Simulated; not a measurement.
# TiRu, r2SCAN: a self-consistent calculation at fixed positions

Program: an electronic-structure code (development build), plane waves with its own PAW datasets. The cell matches entry 1537946 of the Crystallography Open Database, at 0.967 times its volume per atom.

## Input

Lengths are in Å, energies in eV and positions fractional. Keys for the starting density, mixing and convergence are left out.

```yaml
crystal:
  lattice:
    - [3.03592618, 0.0, 0.0]
    - [0.0, 3.03592618, 0.0]
    - [0.0, 0.0, 3.03592618]
  atoms:
    - { symbol: Ti, position: [0.5, 0.5, 0.5] }
    - { symbol: Ru, position: [0.0, 0.0, 0.0] }
kpoints:
  mp_grid: { grid: [6, 6, 6], shift: [0.5, 0.5, 0.5] }
magnetization:
  spin_polarized: false
scf:
  occupations: { method: fermi_dirac }
  lower_state_search: "off"
hamiltonian:
  pseudopotentials: { kind: paw }
  xc: r2scan
basis:
  ecutwfc: 500
```

## Result

- Free energy: -8396.7497 eV per cell, -4198.3749 eV per atom (its zero depends on the PAW datasets)
- Energy extrapolated to zero smearing: -8396.7345 eV per cell
- Valence electrons: 28
- k-points at the start of the run: 10
- Spin: not polarised

Electrons near each atom are the smooth valence density's integral over a sphere (radii in Å: Ti 1.40, Ru 1.40). The spheres may overlap, only waves up to 11 Å⁻¹ are summed, and the values aren't ionic charges.

| Atom | Electrons |
|---|---|
| Ti 1 | 11.29 |
| Ru 2 | 15.43 |

Long-wave Fourier components of the smooth valence density, as its integral over the cell times exp(-iG·r), in electrons:

| h k l | d, Å | Re | Im |
|---|---|---|---|
| 0 0 1 | 3.036 | 2.44 | 0.00 |
| 0 1 0 | 3.036 | 2.44 | 0.00 |
| 1 0 0 | 3.036 | 2.44 | 0.00 |
| 0 1 1 | 2.147 | 11.6 | 0.00 |
| 0 1 -1 | 2.147 | 11.6 | 0.00 |
| 1 0 1 | 2.147 | 11.6 | 0.00 |
| 1 0 -1 | 2.147 | 11.6 | 0.00 |
| 1 1 0 | 2.147 | 11.6 | 0.00 |
| 1 -1 0 | 2.147 | 11.6 | 0.00 |
| 1 1 1 | 1.753 | 0.50 | 0.00 |
| 1 1 -1 | 1.753 | 0.50 | 0.00 |
| 1 -1 1 | 1.753 | 0.50 | 0.00 |
| 1 -1 -1 | 1.753 | 0.50 | 0.00 |
| 0 0 2 | 1.518 | 6.18 | 0.00 |

This state isn't known to be the ground state.
